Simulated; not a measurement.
# Ga2Cu2S4, PBE: a self-consistent calculation at fixed positions

Program: an electronic-structure code (development build), plane waves with its own PAW datasets. The cell is a crystal's, with a point defect. It was generated, and needn't be a real material.

## Input

Lengths are in Å, energies in eV and positions fractional. Keys for the starting density, mixing and convergence are left out.

```yaml
crystal:
  lattice:
    - [-0.055761, 5.350805, 0.027381]
    - [5.275756, -0.055761, 0.036809]
    - [2.573952, 2.620708, -4.897517]
  atoms:
    - { symbol: Ga, position: [0.973486, 0.005235, 0.005545] }
    - { symbol: Cu, position: [0.778878, 0.242647, 0.450624] }
    - { symbol: Cu, position: [0.508218, 0.535456, 0.996083] }
    - { symbol: Ga, position: [0.230072, 0.748394, 0.500441] }
    - { symbol: S, position: [0.353754, 0.379022, 0.761617] }
    - { symbol: S, position: [0.627391, 0.124341, 0.246501] }
    - { symbol: S, position: [0.867378, 0.843071, 0.810711] }
    - { symbol: S, position: [0.104277, 0.586013, 0.305234] }
kpoints:
  mp_grid: { grid: [4, 4, 4], shift: [0.5, 0.0, 0.5] }
magnetization:
  spin_polarized: true
  magnetic_field: 16.45
scf:
  occupations: { method: fermi_dirac }
hamiltonian:
  pseudopotentials: { kind: paw }
  xc: pbe
total_charge: -2
basis:
  ecutwfc: 420
```

## Result

- Free energy: -24404.1708 eV per cell, -3050.5213 eV per atom (its zero depends on the PAW datasets)
- Energy extrapolated to zero smearing: -24404.1009 eV per cell
- Valence electrons: 90
- k-points at the start of the run: 32
- Spin: collinear, with every site's spin moment under 0.01 μB

Electrons near each atom are the smooth valence density's integral over a sphere (radii in Å: Ga 1.40, Cu 1.40, S 1.32). The spheres may overlap, only waves up to 11 Å⁻¹ are summed, and the values aren't ionic charges.

| Atom | Electrons |
|---|---|
| Ga 1 | 13.05 |
| Cu 2 | 19.19 |
| Cu 3 | 19.16 |
| Ga 4 | 12.87 |
| S 5 | 5.62 |
| S 6 | 5.94 |
| S 7 | 6.06 |
| S 8 | 5.93 |

Long-wave Fourier components of the smooth valence density, as its integral over the cell times exp(-iG·r), in electrons:

| h k l | d, Å | Re | Im |
|---|---|---|---|
| 0 0 1 | 4.929 | 1.37 | -5.26 |
| 1 0 0 | 4.723 | -0.93 | 8.63 |
| 1 0 1 | 4.681 | -4.45 | -2.27 |
| 0 1 0 | 4.679 | -6.24 | -2.76 |
| 0 1 1 | 4.623 | -10.8 | 7.25 |
| 1 -1 0 | 3.796 | 0.03 | 7.67 |
| 1 1 1 | 3.717 | -0.19 | -6.54 |
| 1 -1 1 | 3.012 | 49.2 | 16.6 |
| 1 -1 -1 | 3.004 | 46.6 | -12.7 |
| 1 1 0 | 2.993 | 44.6 | 6.76 |
| 1 1 2 | 2.943 | 42.6 | -4.61 |
| 1 0 -1 | 2.813 | -14.1 | 0.24 |
| 0 1 -1 | 2.807 | 0.68 | 8.89 |
| 1 0 2 | 2.787 | -9.86 | 7.11 |

This state isn't known to be the ground state.
